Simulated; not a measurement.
# Cl6Gd4N2, PBEsol: a self-consistent calculation at fixed positions

Program: an electronic-structure code (development build), plane waves with its own PAW datasets. The cell is a known structure type with other elements put in, at an estimated volume. It was generated, and needn't be a real material.

## Input

Lengths are in Å, energies in eV and positions fractional. Keys for the starting density, mixing and convergence are left out.

```yaml
crystal:
  lattice:
    - [0.0, 3.85602449, 0.0]
    - [7.62399132, -1.92801224, 0.0]
    - [-2.79350879, 1.92801224, -8.94125421]
  atoms:
    - { symbol: Cl, position: [0.7705, 0.657, 0.116] }
    - { symbol: Cl, position: [0.2295, 0.343, 0.884] }
    - { symbol: Cl, position: [0.9491, 0.6334, 0.7352] }
    - { symbol: Cl, position: [0.0509, 0.3666, 0.2648] }
    - { symbol: Cl, position: [0.6613, 0.8094, 0.4868] }
    - { symbol: Cl, position: [0.3387, 0.1906, 0.5132] }
    - { symbol: Gd, position: [0.13593, 0.97989, 0.70803] }
    - { symbol: Gd, position: [0.86407, 0.02011, 0.29197] }
    - { symbol: "N", position: [0.579, 0.9941, 0.8361] }
    - { symbol: "N", position: [0.421, 0.0059, 0.1639] }
    - { symbol: Gd, position: [0.41182, 0.77386, 0.95022] }
    - { symbol: Gd, position: [0.58818, 0.22614, 0.04978] }
kpoints:
  mp_grid: { grid: [5, 3, 2], shift: [0.0, 0.5, 0.0] }
magnetization:
  spin_polarized: false
scf:
  occupations: { method: fermi_dirac, width: 0.0128 }
  lower_state_search: "off"
hamiltonian:
  pseudopotentials: { kind: paw }
  xc: pbesol
basis:
  ecutwfc: 420
```

## Result

- Free energy: -44028.2163 eV per cell, -3669.0180 eV per atom (its zero depends on the PAW datasets)
- Energy extrapolated to zero smearing: -44028.1565 eV per cell
- Valence electrons: 124
- k-points at the start of the run: 16
- Spin: not polarised

Electrons near each atom are the smooth valence density's integral over a sphere (radii in Å: Cl 1.28, Gd 1.40, N 1.02). The spheres may overlap, only waves up to 11 Å⁻¹ are summed, and the values aren't ionic charges.

| Atom | Electrons |
|---|---|
| Cl 1 | 6.25 |
| Cl 2 | 6.25 |
| Cl 3 | 6.23 |
| Cl 4 | 6.23 |
| Cl 5 | 6.22 |
| Cl 6 | 6.22 |
| Gd 7 | 15.95 |
| Gd 8 | 15.95 |
| N 9 | 4.84 |
| N 10 | 4.84 |
| Gd 11 | 16.01 |
| Gd 12 | 16.01 |

Long-wave Fourier components of the smooth valence density, as the integral over the cell of the density times exp(-iG·r), in electrons:

| h k l | d, Å | Re | Im |
|---|---|---|---|
| 0 0 1 | 8.941 | 23.4 | 0.00 |
| 0 1 0 | 7.277 | 35.4 | 0.00 |
| 0 1 -1 | 6.708 | 7.60 | 0.00 |
| 0 1 1 | 4.965 | -20.0 | 0.00 |
| 0 0 2 | 4.471 | -4.28 | 0.00 |
| 0 1 -2 | 4.446 | -8.28 | 0.00 |
| 0 2 -1 | 3.788 | -15.7 | 0.00 |
| 1 -1 1 | 3.706 | -7.04 | 0.00 |
| 1 0 0 | 3.706 | -7.04 | 0.00 |
| 0 2 0 | 3.639 | -2.58 | 0.00 |
| 1 0 1 | 3.595 | -0.79 | 0.00 |
| 1 -1 0 | 3.595 | -0.79 | 0.00 |
| 0 1 2 | 3.385 | -18.3 | 0.00 |
| 0 2 -2 | 3.354 | -34.5 | 0.00 |

This state isn't known to be the ground state. Spin polarisation was switched off, and a magnetic state may lie much lower.
